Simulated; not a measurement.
# S4Cu4Hg4Br4, r2SCAN: a self-consistent calculation at fixed positions

Program: an electronic-structure code (development build), plane waves with its own PAW datasets. The cell is a slab in vacuum. It was generated, and needn't be a real material.

## Input

Lengths are in Å, energies in eV and positions fractional. Keys for the starting density, mixing and convergence are left out.

```yaml
crystal:
  lattice:
    - [7.922229, 0.0, 0.0]
    - [0.358399, -6.757004, 0.0]
    - [0.0, 0.0, 21.98229041]
  atoms:
    - { symbol: S, position: [0.140221, 0.117759, 0.39978887] }
    - { symbol: S, position: [0.869874, 0.876985, 0.53370505] }
    - { symbol: S, position: [0.669492, 0.422891, 0.55115662] }
    - { symbol: S, position: [0.383889, 0.620467, 0.38861445] }
    - { symbol: Cu, position: [0.13426, 0.424596, 0.42420444] }
    - { symbol: Cu, position: [0.866165, 0.587474, 0.57468556] }
    - { symbol: Cu, position: [0.651238, 0.066441, 0.5674709] }
    - { symbol: Cu, position: [0.345876, 0.939062, 0.4154498] }
    - { symbol: Hg, position: [0.018597, 0.97478, 0.6133251] }
    - { symbol: Hg, position: [0.99222, 0.989637, 0.4523837] }
    - { symbol: Hg, position: [0.549562, 0.483828, 0.45913055] }
    - { symbol: Hg, position: [0.495022, 0.533479, 0.59562472] }
    - { symbol: Br, position: [0.145621, 0.440168, 0.52754143] }
    - { symbol: Br, position: [0.870684, 0.610316, 0.3866749] }
    - { symbol: Br, position: [0.618192, 0.141091, 0.39135997] }
    - { symbol: Br, position: [0.392842, 0.889824, 0.53946784] }
kpoints:
  mp_grid: { grid: [3, 3, 1], shift: [0.0, 0.5, 0.0] }
magnetization:
  spin_polarized: false
scf:
  occupations: { method: fermi_dirac, width: 0.029 }
  lower_state_search: "off"
hamiltonian:
  pseudopotentials: { kind: paw }
  xc: r2scan
efield:
  axis: 3
  dipole_correction: true
  amplitude: 0.288
basis:
  ecutwfc: 500
```

## Result

- Free energy: -96623.0372 eV per cell, -6038.9398 eV per atom (its zero depends on the PAW datasets)
- Energy extrapolated to zero smearing: -96623.0114 eV per cell
- Valence electrons: 208
- k-points at the start of the run: 5
- Spin: not polarised

Electrons near each atom are the smooth valence density's integral over a sphere (radii in Å: S 1.32, Cu 1.40, Hg 1.40, Br 1.40). The spheres may overlap, only waves up to 11 Å⁻¹ are summed, and the values aren't ionic charges.

| Atom | Electrons |
|---|---|
| S 1 | 6.58 |
| S 2 | 5.91 |
| S 3 | 7.00 |
| S 4 | 5.46 |
| Cu 5 | 18.65 |
| Cu 6 | 18.86 |
| Cu 7 | 18.42 |
| Cu 8 | 18.79 |
| Hg 9 | 18.67 |
| Hg 10 | 19.33 |
| Hg 11 | 18.88 |
| Hg 12 | 19.18 |
| Br 13 | 6.18 |
| Br 14 | 6.04 |
| Br 15 | 6.04 |
| Br 16 | 6.12 |

Long-wave Fourier components of the smooth valence density, as its integral over the cell times exp(-iG·r), in electrons:

| h k l | d, Å | Re | Im |
|---|---|---|---|
| 0 0 1 | 21.982 | -181 | 0.90 |
| 0 0 2 | 10.991 | 112 | -1.11 |
| 1 0 0 | 7.911 | 3.33 | 4.37 |
| 1 0 1 | 7.444 | -23.8 | -3.37 |
| 1 0 -1 | 7.444 | 20.0 | -6.60 |
| 0 0 3 | 7.327 | -27.4 | -0.12 |
| 0 1 0 | 6.757 | -0.37 | 8.55 |
| 0 1 1 | 6.459 | -4.66 | -6.53 |
| 0 1 -1 | 6.459 | 7.95 | -6.84 |
| 1 0 2 | 6.421 | 37.7 | 6.23 |
| 1 0 -2 | 6.421 | -40.2 | 6.77 |
| 0 1 2 | 5.756 | 6.13 | 3.48 |
| 0 1 -2 | 5.756 | -15.1 | 0.67 |
| 0 0 4 | 5.496 | -42.8 | 3.26 |

This state isn't known to be the ground state.
